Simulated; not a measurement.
# O6H6HfNa2, a composed functional: a self-consistent calculation at fixed positions

Program: an electronic-structure code (development build), plane waves with its own PAW datasets. The cell is a crystal's, with a point defect. It was generated, and needn't be a real material.

## Input

Lengths are in Å, energies in eV and positions fractional. Keys for the starting density, mixing and convergence are left out.

```yaml
crystal:
  lattice:
    - [3.03214, 1.743307, 4.825349]
    - [-3.038407, 1.737182, 4.831561]
    - [-0.008438, -3.509396, 4.839031]
  atoms:
    - { symbol: O, position: [0.580983, 0.868469, 0.290517] }
    - { symbol: O, position: [0.287085, 0.588781, 0.864037] }
    - { symbol: O, position: [0.863816, 0.288237, 0.592225] }
    - { symbol: O, position: [0.409654, 0.14023, 0.711094] }
    - { symbol: H, position: [0.708051, 0.416557, 0.136983] }
    - { symbol: O, position: [0.124138, 0.714528, 0.420003] }
    - { symbol: Hf, position: [0.502236, 0.496598, 0.499792] }
    - { symbol: Na, position: [0.833287, 0.83474, 0.83212] }
    - { symbol: Na, position: [0.168837, 0.162516, 0.167702] }
    - { symbol: H, position: [0.643289, 0.937063, 0.368272] }
    - { symbol: H, position: [0.377748, 0.639206, 0.936895] }
    - { symbol: H, position: [0.94505, 0.373751, 0.638945] }
    - { symbol: H, position: [0.35548, 0.059366, 0.637916] }
    - { symbol: O, position: [0.630015, 0.358986, 0.060294] }
    - { symbol: H, position: [0.066687, 0.62837, 0.36243] }
kpoints:
  mp_grid: { grid: [4, 4, 4], shift: [0.0, 0.5, 0.0] }
magnetization:
  spin_polarized: false
scf:
  occupations: { method: fermi_dirac }
  lower_state_search: "off"
hamiltonian:
  pseudopotentials: { kind: paw }
  xc: { exchange: { rpbe: 0.63, slater: 0.37 }, correlation: lda }
total_charge: -1
basis:
  ecutwfc: 420
```

## Result

- Free energy: -22178.4377 eV per cell, -1478.5625 eV per atom (its zero depends on the PAW datasets)
- Energy extrapolated to zero smearing: -22178.3931 eV per cell
- Valence electrons: 87
- k-points at the start of the run: 32
- Spin: not polarised

Electrons near each atom are the smooth valence density's integral over a sphere (radii in Å: O 0.95, H 0.66, Hf 1.40, Na 1.40). The spheres may overlap, only waves up to 11 Å⁻¹ are summed, and the values aren't ionic charges.

| Atom | Electrons |
|---|---|
| O 1 | 5.86 |
| O 2 | 5.83 |
| O 3 | 5.83 |
| O 4 | 5.87 |
| H 5 | 1.01 |
| O 6 | 5.89 |
| Hf 7 | 24.27 |
| Na 8 | 8.35 |
| Na 9 | 8.34 |
| H 10 | 0.96 |
| H 11 | 0.90 |
| H 12 | 0.89 |
| H 13 | 0.95 |
| O 14 | 5.72 |
| H 15 | 1.04 |

Long-wave Fourier components of the smooth valence density, as its integral over the cell times exp(-iG·r), in electrons:

| h k l | d, Å | Re | Im |
|---|---|---|---|
| 0 0 1 | 4.942 | -18.1 | 2.09 |
| 1 0 0 | 4.939 | -21.3 | -0.80 |
| 0 1 0 | 4.936 | -18.1 | -1.77 |
| 1 1 1 | 4.832 | -30.0 | 3.02 |
| 0 1 1 | 4.265 | 16.6 | -3.75 |
| 1 0 1 | 4.253 | 11.8 | 0.69 |
| 1 1 0 | 4.244 | 17.7 | 3.80 |
| 1 -1 0 | 3.035 | 17.8 | -1.55 |
| 1 0 -1 | 3.035 | 16.5 | -0.72 |
| 0 1 -1 | 3.029 | 16.6 | 0.55 |
| 1 1 2 | 2.988 | 13.9 | 0.24 |
| 1 2 1 | 2.982 | 5.82 | -5.16 |
| 2 1 1 | 2.979 | 2.33 | 2.54 |
| 1 -1 -1 | 2.589 | -4.62 | 0.29 |

This state isn't known to be the ground state.
